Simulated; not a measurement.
# P3LaB2, r2SCAN: a self-consistent calculation at fixed positions

Program: an electronic-structure code (development build), plane waves with its own PAW datasets. The cell is a known structure type with other elements put in, at an estimated volume. It was generated, and needn't be a real material.

## Input

Lengths are in Å, energies in eV and positions fractional. Keys for the starting density, mixing and convergence are left out.

```yaml
crystal:
  lattice:
    - [5.834363, 0.0, 0.0]
    - [-2.917182, 5.05271, 0.0]
    - [0.0, 0.0, 3.342283]
  atoms:
    - { symbol: P, position: [0.5, 0.0, 0.5] }
    - { symbol: P, position: [0.5, 0.5, 0.5] }
    - { symbol: P, position: [0.0, 0.5, 0.5] }
    - { symbol: La, position: [0.0, 0.0, 0.0] }
    - { symbol: B, position: [0.3333, 0.6667, 0.0] }
    - { symbol: B, position: [0.6666, 0.3333, 0.0] }
kpoints:
  mp_grid: { grid: [4, 4, 5], shift: [0.0, 0.0, 0.0] }
magnetization:
  spin_polarized: false
scf:
  occupations: { method: gaussian, width: 0.0227 }
  lower_state_search: "off"
hamiltonian:
  pseudopotentials: { kind: paw }
  xc: r2scan
basis:
  ecutwfc: 500
```

## Result

- Free energy: -8852.8503 eV per cell, -1475.4751 eV per atom (its zero depends on the PAW datasets)
- Energy extrapolated to zero smearing: -8852.8485 eV per cell
- Valence electrons: 32
- k-points at the start of the run: 21
- Spin: not polarised

Electrons near each atom are the smooth valence density's integral over a sphere (radii in Å: P 1.39, La 1.40, B 1.15). The spheres may overlap, only waves up to 11 Å⁻¹ are summed, and the values aren't ionic charges.

| Atom | Electrons |
|---|---|
| P 1 | 4.40 |
| P 2 | 4.40 |
| P 3 | 4.40 |
| La 4 | 8.18 |
| B 5 | 2.48 |
| B 6 | 2.48 |

Long-wave Fourier components of the smooth valence density, as its integral over the cell times exp(-iG·r), in electrons:

| h k l | d, Å | Re | Im |
|---|---|---|---|
| 0 1 0 | 5.053 | 1.57 | 0.00 |
| 1 0 0 | 5.053 | 1.57 | 0.00 |
| 1 -1 0 | 5.053 | 1.57 | 0.00 |
| 0 0 1 | 3.342 | 1.31 | 0.00 |
| 1 1 0 | 2.917 | 4.50 | 0.00 |
| 1 -2 0 | 2.917 | 4.50 | 0.00 |
| 2 -1 0 | 2.917 | 4.50 | 0.00 |
| 0 1 1 | 2.788 | 3.69 | 0.00 |
| 0 1 -1 | 2.788 | 3.69 | 0.00 |
| 1 0 1 | 2.788 | 3.69 | 0.00 |
| 1 0 -1 | 2.788 | 3.69 | 0.00 |
| 1 -1 1 | 2.788 | 3.69 | 0.00 |
| 1 -1 -1 | 2.788 | 3.69 | 0.00 |
| 0 2 0 | 2.526 | 5.06 | 0.00 |

This state isn't known to be the ground state.
